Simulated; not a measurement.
# Sb3CuZr2, a composed functional: a self-consistent calculation at fixed positions

Program: an electronic-structure code (development build), plane waves with its own PAW datasets. The cell is a known structure type with other elements put in, at an estimated volume. It was generated, and needn't be a real material.

## Input

Lengths are in Å, energies in eV and positions fractional. Keys for the starting density, mixing and convergence are left out.

```yaml
crystal:
  lattice:
    - [3.833481, 0.0, 0.0]
    - [0.0, 3.833481, 0.0]
    - [0.0, 0.0, 8.401575]
  atoms:
    - { symbol: Sb, position: [0.5, 0.5, 0.0] }
    - { symbol: Cu, position: [0.0, 0.0, 0.0] }
    - { symbol: Zr, position: [0.0, 0.5, 0.734] }
    - { symbol: Zr, position: [0.5, 0.0, 0.266] }
    - { symbol: Sb, position: [0.0, 0.5, 0.382] }
    - { symbol: Sb, position: [0.5, 0.0, 0.618] }
kpoints:
  mp_grid: { grid: [3, 3, 1], shift: [0, 0, 0] }
magnetization:
  spin_polarized: false
scf:
  occupations: { method: fermi_dirac }
hamiltonian:
  pseudopotentials: { kind: paw }
  xc:
    exchange: pbe
    correlation: pbe
    exx: [{ coeff: 0.372, omega: 0.453 }, { coeff: 0.079 }]
basis:
  ecutwfc: 420
```

## Result

The hybrid ran on the mesh above. Its free energy and density were then corrected to a 5×5×2 mesh, by adding the change that a PBE run showed between the two meshes.

- Free energy: -34473.0150 eV per cell, -5745.5025 eV per atom (its zero depends on the PAW datasets)
- Valence electrons: 88
- k-points at the start of the run: 3
- Spin: not polarised

Electrons near each atom are the smooth valence density's integral over a sphere (radii in Å: Sb 1.40, Cu 1.40, Zr 1.40). The spheres may overlap, only waves up to 11 Å⁻¹ are summed, and the values aren't ionic charges.

| Atom | Electrons |
|---|---|
| Sb 1 | 13.36 |
| Cu 2 | 18.62 |
| Zr 3 | 10.06 |
| Zr 4 | 10.06 |
| Sb 5 | 13.34 |
| Sb 6 | 13.34 |

Long-wave Fourier components of the smooth valence density, as its integral over the cell times exp(-iG·r), in electrons:

| h k l | d, Å | Re | Im |
|---|---|---|---|
| 0 0 1 | 8.402 | 9.52 | 0.00 |
| 0 0 2 | 4.201 | 13.7 | 0.00 |
| 0 1 0 | 3.833 | 5.34 | 0.00 |
| 1 0 0 | 3.833 | 5.34 | 0.00 |
| 0 1 1 | 3.488 | 5.54 | -0.20 |
| 0 1 -1 | 3.488 | 5.54 | 0.20 |
| 1 0 1 | 3.488 | 5.54 | 0.20 |
| 1 0 -1 | 3.488 | 5.54 | -0.20 |
| 0 1 2 | 2.832 | 5.83 | -14.7 |
| 0 1 -2 | 2.832 | 5.83 | 14.7 |
| 1 0 2 | 2.832 | 5.83 | 14.7 |
| 1 0 -2 | 2.832 | 5.83 | -14.7 |
| 0 0 3 | 2.800 | 36.0 | 0.00 |
| 1 1 0 | 2.711 | -4.42 | 0.00 |

This state isn't known to be the ground state.
